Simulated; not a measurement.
# Si2OK2Pb2, r2SCAN: a self-consistent calculation at fixed positions

Program: an electronic-structure code (development build), plane waves with its own PAW datasets. The cell is disordered. It was generated, and needn't be a real material.

## Input

Lengths are in Å, energies in eV and positions fractional. Keys for the starting density, mixing and convergence are left out.

```yaml
crystal:
  lattice:
    - [6.384656, 0.772859, -0.775561]
    - [-1.115025, 6.832714, -0.467412]
    - [0.427296, -0.418383, 5.314448]
  atoms:
    - { symbol: Si, position: [0.496602, 0.770779, 0.264786] }
    - { symbol: Si, position: [0.276461, 0.231415, 0.608591] }
    - { symbol: O, position: [0.127448, 0.497266, 0.219782] }
    - { symbol: K, position: [0.904986, 0.543207, 0.714582] }
    - { symbol: K, position: [0.574036, 0.287237, 0.140381] }
    - { symbol: Pb, position: [0.165213, 0.96657, 0.969792] }
    - { symbol: Pb, position: [0.896232, 0.983342, 0.453279] }
kpoints:
  mp_grid: { grid: [3, 3, 4], shift: [0.0, 0.0, 0.5] }
magnetization:
  spin_polarized: false
scf:
  occupations: { method: fermi_dirac }
  lower_state_search: "off"
hamiltonian:
  pseudopotentials: { kind: paw }
  xc: r2scan
basis:
  ecutwfc: 500
```

## Result

- Free energy: -28767.1527 eV per cell, -4109.5932 eV per atom (its zero depends on the PAW datasets)
- Energy extrapolated to zero smearing: -28767.0836 eV per cell
- Valence electrons: 60
- k-points at the start of the run: 18
- Spin: not polarised

Electrons near each atom are the smooth valence density's integral over a sphere (radii in Å: Si 1.40, O 0.95, K 1.40, Pb 1.40). The spheres may overlap, only waves up to 11 Å⁻¹ are summed, and the values aren't ionic charges.

| Atom | Electrons |
|---|---|
| Si 1 | 2.65 |
| Si 2 | 2.75 |
| O 3 | 5.32 |
| K 4 | 7.82 |
| K 5 | 7.84 |
| Pb 6 | 11.96 |
| Pb 7 | 11.98 |

Long-wave Fourier components of the smooth valence density, as its integral over the cell times exp(-iG·r), in electrons:

| h k l | d, Å | Re | Im |
|---|---|---|---|
| 0 1 0 | 6.847 | 9.64 | -1.72 |
| 1 0 0 | 6.464 | 15.6 | -2.73 |
| 0 0 1 | 5.274 | 1.98 | -6.27 |
| 1 -1 0 | 4.800 | 4.63 | -10.6 |
| 1 1 0 | 4.607 | 5.91 | 4.32 |
| 0 1 -1 | 4.541 | 2.56 | -1.13 |
| 1 0 -1 | 4.202 | -5.70 | -18.5 |
| 1 0 1 | 3.980 | -6.56 | -5.92 |
| 0 1 1 | 3.890 | -4.18 | -2.45 |
| 1 1 -1 | 3.752 | -6.33 | -1.96 |
| 1 -1 1 | 3.681 | 2.00 | -14.2 |
| 1 -1 -1 | 3.432 | -13.8 | -14.1 |
| 0 2 0 | 3.424 | 18.1 | 5.02 |
| 1 1 1 | 3.242 | 13.0 | -13.0 |

This state isn't known to be the ground state.
